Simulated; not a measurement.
# HgI3Ag2, a composed functional: a self-consistent calculation at fixed positions

Program: an electronic-structure code (development build), plane waves with its own PAW datasets. The system is an isolated atom, molecule or cluster in a periodic box.

## Input

Lengths are in Å, energies in eV and positions fractional. Keys for the starting density, mixing and convergence are left out.

```yaml
crystal:
  lattice:
    - [12.136521, 0.0, 0.0]
    - [0.0, 17.366371, 0.0]
    - [0.0, 0.0, 14.197547]
  atoms:
    - { symbol: Hg, position: [0.569224083, 0.498838826, 0.517013331] }
    - { symbol: I, position: [0.490232115, 0.359746779, 0.470140703] }
    - { symbol: I, position: [0.40930548, 0.573676629, 0.60870339] }
    - { symbol: Ag, position: [0.4624884, 0.713956087, 0.650112468] }
    - { symbol: Ag, position: [0.466675755, 0.286043913, 0.63209293] }
    - { symbol: I, position: [0.59069452, 0.58231533, 0.349887532] }
kpoints:
  mp_grid: { grid: [1, 1, 1], shift: [0.0, 0.0, 0.0] }
magnetization:
  spin_polarized: true
scf:
  occupations: { method: cold, width: 0.0508 }
hamiltonian:
  pseudopotentials: { kind: paw }
  xc:
    exchange: { pbe: { weight: 1.0, kappa: 0.623, mu: 0.1856 } }
    correlation: pbesol
basis:
  ecutwfc: 420
```

## Result

- Free energy: -51367.1123 eV per cell, -8561.1854 eV per atom (its zero depends on the PAW datasets)
- Energy extrapolated to zero smearing: -51367.1137 eV per cell
- Valence electrons: 109
- k-points at the start of the run: 1
- Spin: collinear
- Total spin moment of the cell: about 1.0 μB

Electrons near each atom are the smooth valence density's integral over a sphere (radii in Å: Hg 1.40, I 1.40, Ag 1.40). The spheres may overlap, only waves up to 11 Å⁻¹ are summed, and the values aren't ionic charges. The spin moments are the program's own, from other spheres that don't overlap.

| Atom | Electrons | Spin moment, μB |
|---|---|---|
| Hg 1 | 18.58 | 0.03 |
| I 2 | 15.10 | 0.06 |
| I 3 | 15.12 | 0.03 |
| Ag 4 | 17.89 | 0.06 |
| Ag 5 | 17.87 | 0.07 |
| I 6 | 15.05 | 0.03 |

Long-wave Fourier components of the smooth valence density, as its integral over the cell times exp(-iG·r), in electrons:

| h k l | d, Å | Re | Im |
|---|---|---|---|
| 0 1 0 | 17.366 | -68.3 | 2.76 |
| 0 0 1 | 14.197 | -81.6 | 24.4 |
| 1 0 0 | 12.136 | -97.4 | -0.94 |
| 0 1 1 | 10.992 | 52.4 | -0.45 |
| 0 1 -1 | 10.992 | 55.6 | 7.73 |
| 1 1 0 | 9.948 | 58.7 | -5.53 |
| 1 -1 0 | 9.948 | 60.1 | -5.20 |
| 1 0 1 | 9.225 | 90.8 | -23.8 |
| 1 0 -1 | 9.225 | 55.5 | 23.1 |
| 0 2 0 | 8.683 | 1.20 | -10.6 |
| 1 1 1 | 8.147 | -56.5 | 10.0 |
| 1 1 -1 | 8.147 | -37.6 | -11.2 |
| 1 -1 1 | 8.147 | -60.6 | 7.12 |
| 1 -1 -1 | 8.147 | -34.6 | 12.1 |

This state isn't known to be the ground state.
